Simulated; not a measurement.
# C4H4, r2SCAN: a self-consistent calculation at fixed positions

Program: an electronic-structure code (development build), plane waves with its own PAW datasets. The cell is a crystal's, with a point defect. It was generated, and needn't be a real material.

## Input

Lengths are in Å, energies in eV and positions fractional. Keys for the starting density, mixing and convergence are left out.

```yaml
crystal:
  lattice:
    - [-6.252183, -0.021298, 0.04367]
    - [-0.029999, -3.158381, 2.880909]
    - [-0.009302, 3.059354, 2.773981]
  atoms:
    - { symbol: C, position: [0.955163, 0.900144, 0.084969] }
    - { symbol: C, position: [0.055345, 0.071422, 0.932854] }
    - { symbol: H, position: [0.447292, 0.565011, 0.424267] }
    - { symbol: C, position: [0.570403, 0.422756, 0.581905] }
    - { symbol: H, position: [0.818731, 0.776811, 0.233597] }
    - { symbol: H, position: [0.156105, 0.213743, 0.761403] }
    - { symbol: H, position: [0.328653, 0.726525, 0.284521] }
    - { symbol: C, position: [0.669605, 0.268108, 0.715683] }
kpoints:
  mp_grid: { grid: [3, 4, 5], shift: [0.0, 0.5, 0.0] }
magnetization:
  spin_polarized: false
scf:
  occupations: { method: methfessel_paxton, width: 0.1966 }
  lower_state_search: "off"
hamiltonian:
  pseudopotentials: { kind: paw }
  xc: r2scan
basis:
  ecutwfc: 500
```

## Result

- Free energy: -1057.7663 eV per cell, -132.2208 eV per atom (its zero depends on the PAW datasets)
- Energy extrapolated to zero smearing: -1057.7672 eV per cell
- Valence electrons: 20
- k-points at the start of the run: 30
- Spin: not polarised

Electrons near each atom are the smooth valence density's integral over a sphere (radii in Å: C 1.06, H 0.66). The spheres may overlap, only waves up to 11 Å⁻¹ are summed, and the values aren't ionic charges.

| Atom | Electrons |
|---|---|
| C 1 | 4.35 |
| C 2 | 4.39 |
| H 3 | 0.74 |
| C 4 | 4.70 |
| H 5 | 0.68 |
| H 6 | 0.73 |
| H 7 | 0.47 |
| C 8 | 4.45 |

Long-wave Fourier components of the smooth valence density, as the integral over the cell of the density times exp(-iG·r), in electrons:

| h k l | d, Å | Re | Im |
|---|---|---|---|
| 1 0 0 | 6.252 | 1.30 | 3.52 |
| 0 1 0 | 4.255 | 1.62 | -3.06 |
| 0 0 1 | 4.111 | 1.34 | 3.16 |
| 1 1 0 | 3.542 | 9.18 | 1.00 |
| 1 -1 0 | 3.494 | 5.62 | -3.59 |
| 1 0 1 | 3.444 | 5.70 | -3.52 |
| 1 0 -1 | 3.426 | 9.15 | 0.71 |
| 2 0 0 | 3.126 | 3.78 | -3.48 |
| 0 1 -1 | 3.107 | 0.34 | 2.59 |
| 0 1 1 | 2.826 | 10.7 | 0.35 |
| 1 1 -1 | 2.790 | -1.59 | -2.39 |
| 1 -1 1 | 2.776 | 4.70 | 0.12 |
| 1 1 1 | 2.588 | 0.52 | 1.91 |
| 1 -1 -1 | 2.562 | 0.82 | 1.71 |

This state isn't known to be the ground state.
